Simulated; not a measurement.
# Cd2Ge2Li4Se8, r2SCAN: a self-consistent calculation at fixed positions

Program: an electronic-structure code (development build), plane waves with its own PAW datasets. The cell is a known structure type with other elements put in, then strained and with its atoms displaced. It was generated, and needn't be a real material.

## Input

Lengths are in Å, energies in eV and positions fractional. Keys for the starting density, mixing and convergence are left out.

```yaml
crystal:
  lattice:
    - [7.906839, -0.001505, 0.000727]
    - [-0.001332, 6.992648, -0.001767]
    - [0.000599, -0.001643, 6.497373]
  atoms:
    - { symbol: Cd, position: [0.978312, 0.865964, 0.374647] }
    - { symbol: Cd, position: [0.53241, 0.133546, 0.867852] }
    - { symbol: Ge, position: [0.522365, 0.82732, 0.366154] }
    - { symbol: Ge, position: [0.01867, 0.186779, 0.864811] }
    - { symbol: Li, position: [0.757626, 0.65353, 0.85285] }
    - { symbol: Li, position: [0.785154, 0.396653, 0.372354] }
    - { symbol: Li, position: [0.252707, 0.654827, 0.850314] }
    - { symbol: Li, position: [0.223199, 0.348777, 0.374178] }
    - { symbol: Se, position: [0.97971, 0.881146, 0.760629] }
    - { symbol: Se, position: [0.492807, 0.160143, 0.30411] }
    - { symbol: Se, position: [0.723132, 0.647131, 0.234495] }
    - { symbol: Se, position: [0.791692, 0.333204, 0.772371] }
    - { symbol: Se, position: [0.289386, 0.688482, 0.241149] }
    - { symbol: Se, position: [0.216758, 0.353582, 0.772031] }
    - { symbol: Se, position: [0.51149, 0.808535, 0.755146] }
    - { symbol: Se, position: [0.978186, 0.189304, 0.215172] }
kpoints:
  mp_grid: { grid: [3, 3, 3], shift: [0.5, 0.0, 0.5] }
magnetization:
  spin_polarized: false
scf:
  occupations: { method: cold, width: 0.0514 }
  lower_state_search: "off"
hamiltonian:
  pseudopotentials: { kind: paw }
  xc: r2scan
basis:
  ecutwfc: 500
```

## Result

- Free energy: -69798.1308 eV per cell, -4362.3832 eV per atom (its zero depends on the PAW datasets)
- Energy extrapolated to zero smearing: -69798.1308 eV per cell
- Valence electrons: 208
- k-points at the start of the run: 14
- Spin: not polarised

Electrons near each atom are the smooth valence density's integral over a sphere (radii in Å: Cd 1.40, Ge 1.40, Li 1.40, Se 1.40). The spheres may overlap, only waves up to 11 Å⁻¹ are summed, and the values aren't ionic charges.

| Atom | Electrons |
|---|---|
| Cd 1 | 18.76 |
| Cd 2 | 18.76 |
| Ge 3 | 13.28 |
| Ge 4 | 13.86 |
| Li 5 | 3.14 |
| Li 6 | 3.33 |
| Li 7 | 3.07 |
| Li 8 | 2.80 |
| Se 9 | 15.25 |
| Se 10 | 15.06 |
| Se 11 | 15.34 |
| Se 12 | 15.38 |
| Se 13 | 15.19 |
| Se 14 | 15.47 |
| Se 15 | 15.24 |
| Se 16 | 15.30 |

Long-wave Fourier components of the smooth valence density, as its integral over the cell times exp(-iG·r), in electrons:

| h k l | d, Å | Re | Im |
|---|---|---|---|
| 1 0 0 | 7.907 | 1.92 | 11.0 |
| 0 1 0 | 6.993 | 27.6 | -1.33 |
| 0 0 1 | 6.497 | 4.89 | 1.96 |
| 1 -1 0 | 5.239 | 1.35 | 15.9 |
| 1 1 0 | 5.237 | -0.43 | -7.94 |
| 1 0 1 | 5.020 | 0.62 | 4.49 |
| 1 0 -1 | 5.019 | 0.20 | -4.29 |
| 0 1 -1 | 4.761 | -32.9 | -27.1 |
| 0 1 1 | 4.759 | 24.9 | -24.5 |
| 1 -1 1 | 4.079 | -15.1 | 0.91 |
| 1 1 -1 | 4.078 | 2.58 | -0.01 |
| 1 -1 -1 | 4.077 | 0.04 | 13.6 |
| 1 1 1 | 4.077 | -4.26 | -14.7 |
| 2 0 0 | 3.953 | 45.8 | 1.93 |

This state isn't known to be the ground state.
